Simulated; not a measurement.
# Cr2Mn4O8, PBE +U: a self-consistent calculation at fixed positions

Program: an electronic-structure code (development build), plane waves with its own PAW datasets. The cell is a known structure type with other elements put in, at an estimated volume. It was generated, and needn't be a real material.

## Input

Lengths are in Å, energies in eV and positions fractional. Keys for the starting density, mixing and convergence are left out.

```yaml
crystal:
  lattice:
    - [0.0, 4.20102008, 4.20102008]
    - [4.20102008, 0.0, 4.20102008]
    - [4.20102008, 4.20102008, 0.0]
  atoms:
    - { symbol: Cr, position: [0.125, 0.125, 0.125] }
    - { symbol: Cr, position: [0.875, 0.875, 0.875] }
    - { symbol: Mn, position: [0.5, 0.5, 0.5] }
    - { symbol: Mn, position: [0.0, 0.5, 0.5] }
    - { symbol: Mn, position: [0.5, 0.5, 0.0] }
    - { symbol: Mn, position: [0.5, 0.0, 0.5] }
    - { symbol: O, position: [0.2619, 0.2619, 0.2619] }
    - { symbol: O, position: [0.2857, 0.7381, 0.7381] }
    - { symbol: O, position: [0.2619, 0.2619, 0.7143] }
    - { symbol: O, position: [0.7381, 0.2857, 0.7381] }
    - { symbol: O, position: [0.7143, 0.2619, 0.2619] }
    - { symbol: O, position: [0.7381, 0.7381, 0.7381] }
    - { symbol: O, position: [0.2619, 0.7143, 0.2619] }
    - { symbol: O, position: [0.7381, 0.7381, 0.2857] }
kpoints:
  mp_grid: { grid: [4, 4, 4], shift: [0.0, 0.0, 0.0] }
magnetization:
  spin_polarized: true
scf:
  occupations: { method: fermi_dirac }
hamiltonian:
  pseudopotentials: { kind: paw }
  xc: pbe
  hubbard:
    projectors: all-electron-ortho-atomic
    sites:
      - { species: Cr, l: d, u_eff: 2.64 }
      - { species: Mn, l: d, u_eff: 4.84 }
basis:
  ecutwfc: 420
```

## Result

- Free energy: -26880.8033 eV per cell, -1920.0574 eV per atom (its zero depends on the PAW datasets)
- Energy extrapolated to zero smearing: -26880.6902 eV per cell
- Valence electrons: 136
- k-points at the start of the run: 8
- Spin: collinear
- Total spin moment of the cell: about 24.0 μB

Electrons near each atom are the smooth valence density's integral over a sphere (radii in Å: Cr 1.40, Mn 1.40, O 0.95). The spheres may overlap, only waves up to 11 Å⁻¹ are summed, and the values aren't ionic charges. The spin moments are the program's own, from other spheres that don't overlap.

| Atom | Electrons | Spin moment, μB |
|---|---|---|
| Cr 1 | 13.51 | 2.87 |
| Cr 2 | 13.51 | 2.87 |
| Mn 3 | 15.02 | 3.75 |
| Mn 4 | 15.02 | 3.75 |
| Mn 5 | 15.02 | 3.75 |
| Mn 6 | 15.02 | 3.75 |
| O 7 | 5.76 | -0.10 |
| O 8 | 5.76 | -0.10 |
| O 9 | 5.76 | -0.10 |
| O 10 | 5.76 | -0.10 |
| O 11 | 5.76 | -0.10 |
| O 12 | 5.76 | -0.10 |
| O 13 | 5.76 | -0.10 |
| O 14 | 5.76 | -0.10 |

Long-wave Fourier components of the smooth valence density, as its integral over the cell times exp(-iG·r), in electrons:

| h k l | d, Å | Re | Im |
|---|---|---|---|
| 0 0 1 | 4.851 | -13.7 | 0.00 |
| 0 1 0 | 4.851 | -13.7 | 0.00 |
| 1 0 0 | 4.851 | -13.7 | 0.00 |
| 1 1 1 | 4.851 | 13.7 | 0.00 |
| 0 1 -1 | 2.971 | 19.3 | 0.00 |
| 1 0 -1 | 2.971 | 19.3 | 0.00 |
| 1 1 2 | 2.971 | -19.3 | 0.00 |
| 1 2 1 | 2.971 | -19.3 | 0.00 |
| 1 -1 0 | 2.971 | 19.3 | 0.00 |
| 2 1 1 | 2.971 | -19.3 | 0.00 |
| 0 1 2 | 2.533 | -29.0 | 0.00 |
| 0 2 1 | 2.533 | -29.0 | 0.00 |
| 1 0 2 | 2.533 | -29.0 | 0.00 |
| 1 1 -1 | 2.533 | 29.0 | 0.00 |

This state isn't known to be the ground state.
